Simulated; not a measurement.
# B2Rb6P4, PBE: a self-consistent calculation at fixed positions

Program: an electronic-structure code (development build), plane waves with its own PAW datasets. The cell is strained, with displaced atoms. It was generated, and needn't be a real material.

## Input

Lengths are in Å, energies in eV and positions fractional. Keys for the starting density, mixing and convergence are left out.

```yaml
crystal:
  lattice:
    - [4.719991, 4.496337, -0.004343]
    - [4.912382, -4.695065, -0.056187]
    - [3.393302, -0.118399, -8.99007]
  atoms:
    - { symbol: B, position: [0.234493, 0.785506, 0.732931] }
    - { symbol: B, position: [0.802055, 0.231866, 0.239932] }
    - { symbol: Rb, position: [0.174733, 0.848645, 0.259285] }
    - { symbol: Rb, position: [0.832929, 0.139285, 0.755196] }
    - { symbol: P, position: [0.097853, 0.678092, 0.651357] }
    - { symbol: P, position: [0.336047, 0.867173, 0.861058] }
    - { symbol: P, position: [0.896078, 0.322959, 0.349003] }
    - { symbol: P, position: [0.683485, 0.093736, 0.147679] }
    - { symbol: Rb, position: [0.322188, 0.215674, 0.482256] }
    - { symbol: Rb, position: [0.758455, 0.661838, 0.016404] }
    - { symbol: Rb, position: [0.664521, 0.736219, 0.518873] }
    - { symbol: Rb, position: [0.237829, 0.325249, 0.962099] }
kpoints:
  mp_grid: { grid: [3, 3, 2], shift: [0.0, 0.5, 0.5] }
magnetization:
  spin_polarized: false
scf:
  occupations: { method: fermi_dirac }
  lower_state_search: "off"
hamiltonian:
  pseudopotentials: { kind: paw }
  xc: pbe
basis:
  ecutwfc: 420
```

## Result

- Free energy: -22942.2000 eV per cell, -1911.8500 eV per atom (its zero depends on the PAW datasets)
- Energy extrapolated to zero smearing: -22942.1999 eV per cell
- Valence electrons: 80
- k-points at the start of the run: 9
- Spin: not polarised

Electrons near each atom are the smooth valence density's integral over a sphere (radii in Å: B 1.15, Rb 1.40, P 1.39). The spheres may overlap, only waves up to 11 Å⁻¹ are summed, and the values aren't ionic charges.

| Atom | Electrons |
|---|---|
| B 1 | 3.36 |
| B 2 | 3.38 |
| Rb 3 | 7.45 |
| Rb 4 | 7.46 |
| P 5 | 4.89 |
| P 6 | 4.70 |
| P 7 | 4.92 |
| P 8 | 4.68 |
| Rb 9 | 7.47 |
| Rb 10 | 7.47 |
| Rb 11 | 7.47 |
| Rb 12 | 7.46 |

Long-wave Fourier components of the smooth valence density, as its integral over the cell times exp(-iG·r), in electrons:

| h k l | d, Å | Re | Im |
|---|---|---|---|
| 0 0 1 | 8.968 | -0.06 | 0.94 |
| 0 1 0 | 6.539 | 6.36 | 0.97 |
| 1 0 0 | 6.314 | 5.00 | -0.18 |
| 0 1 1 | 6.124 | -5.47 | -1.15 |
| 1 0 1 | 5.884 | 4.40 | 0.88 |
| 1 1 1 | 4.758 | -2.67 | 1.05 |
| 0 1 -1 | 4.715 | 0.99 | -0.16 |
| 1 0 -1 | 4.655 | -1.20 | 1.63 |
| 1 -1 0 | 4.593 | -0.76 | 0.15 |
| 1 1 0 | 4.493 | -2.94 | -3.05 |
| 0 0 2 | 4.484 | 3.24 | 1.96 |
| 0 1 2 | 4.272 | -5.34 | 0.05 |
| 1 0 2 | 4.169 | -3.84 | 0.31 |
| 1 -1 -1 | 4.106 | 6.38 | 0.80 |

This state isn't known to be the ground state.
